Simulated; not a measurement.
# H2Ir2Sm, r2SCAN +U: a self-consistent calculation at fixed positions

Program: an electronic-structure code (development build), plane waves with its own PAW datasets. The cell is a known structure type with other elements put in, at an estimated volume. It was generated, and needn't be a real material.

## Input

Lengths are in Å, energies in eV and positions fractional. Keys for the starting density, mixing and convergence are left out.

```yaml
crystal:
  lattice:
    - [0.0, 3.7752481, 0.0]
    - [3.7752481, 0.0, 0.0]
    - [1.88762405, 1.88762405, -4.67369692]
  atoms:
    - { symbol: H, position: [0.375, 0.375, 0.25] }
    - { symbol: H, position: [0.625, 0.625, 0.75] }
    - { symbol: Ir, position: [0.75, 0.25, 0.5] }
    - { symbol: Ir, position: [0.25, 0.75, 0.5] }
    - { symbol: Sm, position: [0.0, 0.0, 0.0] }
kpoints:
  mp_grid: { grid: [5, 5, 4], shift: [0.5, 0.5, 0.0] }
magnetization:
  spin_polarized: true
scf:
  occupations: { method: fermi_dirac }
hamiltonian:
  pseudopotentials: { kind: paw }
  xc: r2scan
  hubbard: { projectors: atomic, sites: [{ species: Sm, l: f, u_eff: 2.01 }] }
basis:
  ecutwfc: 500
```

## Result

- Free energy: -32186.9151 eV per cell, -6437.3830 eV per atom (its zero depends on the PAW datasets)
- Energy extrapolated to zero smearing: -32186.8582 eV per cell
- Valence electrons: 52
- k-points at the start of the run: 51 (the crystal's symmetry wasn't imposed)
- Spin: collinear
- Total spin moment of the cell: about 4.8 μB

Electrons near each atom are the smooth valence density's integral over a sphere (radii in Å: H 0.66, Ir 1.40, Sm 1.40). The spheres may overlap, only waves up to 11 Å⁻¹ are summed, and the values aren't ionic charges. The spin moments are the program's own, from other spheres that don't overlap.

| Atom | Electrons | Spin moment, μB |
|---|---|---|
| H 1 | 0.54 | -0.01 |
| H 2 | 0.54 | -0.01 |
| Ir 3 | 16.11 | -0.29 |
| Ir 4 | 16.11 | -0.29 |
| Sm 5 | 13.79 | 5.34 |

Eigenvalues of the Hubbard occupation matrices (spin up; spin down):

- Sm 5 4f: 0.04 0.34 0.99 1.00 1.00 1.00 1.00; 0.00 0.00 0.01 0.01 0.01 0.01 0.01

Long-wave Fourier components of the smooth valence density, as its integral over the cell times exp(-iG·r), in electrons:

| h k l | d, Å | Re | Im |
|---|---|---|---|
| 0 0 1 | 4.674 | -15.2 | 0.00 |
| 0 1 0 | 3.501 | 8.99 | 0.00 |
| 0 1 1 | 3.501 | 8.99 | 0.00 |
| 1 0 0 | 3.501 | 8.99 | 0.00 |
| 1 0 1 | 3.501 | 8.99 | 0.00 |
| 1 1 1 | 2.670 | -8.77 | 0.00 |
| 1 -1 0 | 2.670 | -8.79 | 0.00 |
| 0 1 2 | 2.403 | 7.37 | 0.00 |
| 0 1 -1 | 2.403 | 7.37 | 0.00 |
| 1 0 2 | 2.403 | 7.37 | 0.00 |
| 1 0 -1 | 2.403 | 7.37 | 0.00 |
| 0 0 2 | 2.337 | 19.9 | 0.00 |
| 1 1 0 | 2.318 | 21.0 | 0.00 |
| 1 1 2 | 2.318 | 21.0 | 0.00 |

This state isn't known to be the ground state. An open f shell has many self-consistent states, and a run often ends in a higher one.
